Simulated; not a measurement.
# Ge8O16, LDA +U: a self-consistent calculation at fixed positions

Program: an electronic-structure code (development build), plane waves with its own PAW datasets. The cell is a crystal's, with a point defect. It was generated, and needn't be a real material.

## Input

Lengths are in Å, energies in eV and positions fractional. Keys for the starting density, mixing and convergence are left out.

```yaml
crystal:
  lattice:
    - [4.38797328, 4.38797328, 0.0]
    - [-4.38797328, 4.38797328, 0.0]
    - [0.0, 0.0, 5.79212472]
  atoms:
    - { symbol: Ge, position: [0.0, 0.007168816, 0.009143898] }
    - { symbol: Ge, position: [0.0, 0.007168816, 0.490856102] }
    - { symbol: Ge, position: [0.5, 0.5, 0.0] }
    - { symbol: Ge, position: [0.5, 0.5, 0.5] }
    - { symbol: Ge, position: [0.5, 0.0, 0.25] }
    - { symbol: Ge, position: [0.5, 0.0, 0.75] }
    - { symbol: Ge, position: [0.0, 0.5, 0.25] }
    - { symbol: Ge, position: [0.0, 0.488853982, 0.75] }
    - { symbol: O, position: [0.304, 0.0, 0.0] }
    - { symbol: O, position: [0.304, 0.0, 0.5] }
    - { symbol: O, position: [0.804, 0.5, 0.0] }
    - { symbol: O, position: [0.804, 0.5, 0.5] }
    - { symbol: O, position: [0.696, 0.0, 0.0] }
    - { symbol: O, position: [0.696, 0.0, 0.5] }
    - { symbol: O, position: [0.196, 0.5, 0.0] }
    - { symbol: O, position: [0.196, 0.5, 0.5] }
    - { symbol: O, position: [0.5, 0.696, 0.25] }
    - { symbol: O, position: [0.5, 0.696, 0.75] }
    - { symbol: O, position: [0.0, 0.196, 0.25] }
    - { symbol: O, position: [0.0, 0.196, 0.75] }
    - { symbol: O, position: [0.5, 0.304, 0.25] }
    - { symbol: O, position: [0.5, 0.304, 0.75] }
    - { symbol: O, position: [0.0, 0.804, 0.25] }
    - { symbol: O, position: [0.0, 0.804, 0.75], spin: 1.0 }
kpoints:
  mp_grid: { grid: [3, 3, 3], shift: [0.0, 0.0, 0.0] }
magnetization:
  spin_polarized: true
scf:
  occupations: { method: gaussian, width: 0.0471 }
hamiltonian:
  pseudopotentials: { kind: paw }
  xc: lda
  hubbard:
    projectors: all-electron-ortho-atomic
    sites: [{ species: O, l: p, u_eff: 8.01 }]
basis:
  ecutwfc: 420
total_charge: 1
```

## Result

- Free energy: -42572.0996 eV per cell, -1773.8375 eV per atom (its zero depends on the PAW datasets)
- Energy extrapolated to zero smearing: -42572.0996 eV per cell
- Valence electrons: 207
- k-points at the start of the run: 8
- Spin: collinear

Electrons near each atom are the smooth valence density's integral over a sphere (radii in Å: Ge 1.40, O 0.95). The spheres may overlap, only waves up to 11 Å⁻¹ are summed, and the values aren't ionic charges. The spin moments are the program's own, from other spheres that don't overlap.

| Atom | Electrons | Spin moment, μB |
|---|---|---|
| Ge 1 | 14.36 | 0.00 |
| Ge 2 | 14.36 | 0.00 |
| Ge 3 | 14.31 | 0.00 |
| Ge 4 | 14.31 | 0.00 |
| Ge 5 | 14.31 | 0.00 |
| Ge 6 | 14.31 | 0.00 |
| Ge 7 | 14.32 | 0.00 |
| Ge 8 | 14.35 | 0.00 |
| O 9 | 5.86 | 0.01 |
| O 10 | 5.86 | 0.01 |
| O 11 | 5.86 | 0.01 |
| O 12 | 5.86 | 0.01 |
| O 13 | 5.86 | 0.01 |
| O 14 | 5.86 | 0.01 |
| O 15 | 5.86 | 0.01 |
| O 16 | 5.86 | 0.01 |
| O 17 | 5.86 | 0.00 |
| O 18 | 5.87 | 0.00 |
| O 19 | 5.92 | 0.00 |
| O 20 | 5.89 | 0.00 |
| O 21 | 5.87 | 0.00 |
| O 22 | 5.87 | 0.00 |
| O 23 | 5.87 | -0.01 |
| O 24 | 5.54 | 0.81 |

Long-wave Fourier components of the smooth valence density, as its integral over the cell times exp(-iG·r), in electrons:

| h k l | d, Å | Re | Im |
|---|---|---|---|
| 0 1 0 | 6.205 | -0.12 | -2.17 |
| 1 0 0 | 6.205 | -0.30 | 0.00 |
| 0 0 1 | 5.792 | 0.00 | -1.65 |
| 1 1 0 | 4.388 | -0.08 | -2.01 |
| 1 -1 0 | 4.388 | -0.08 | 2.01 |
| 0 1 1 | 4.234 | 1.05 | -1.34 |
| 0 1 -1 | 4.234 | -1.05 | 1.34 |
| 1 0 1 | 4.234 | 0.00 | -1.55 |
| 1 0 -1 | 4.234 | 0.00 | 1.55 |
| 1 1 1 | 3.498 | 0.93 | -1.25 |
| 1 1 -1 | 3.498 | -0.93 | 1.25 |
| 1 -1 1 | 3.498 | -0.93 | -1.25 |
| 1 -1 -1 | 3.498 | 0.93 | 1.25 |
| 0 2 0 | 3.103 | 84.4 | -0.62 |

This state isn't known to be the ground state.
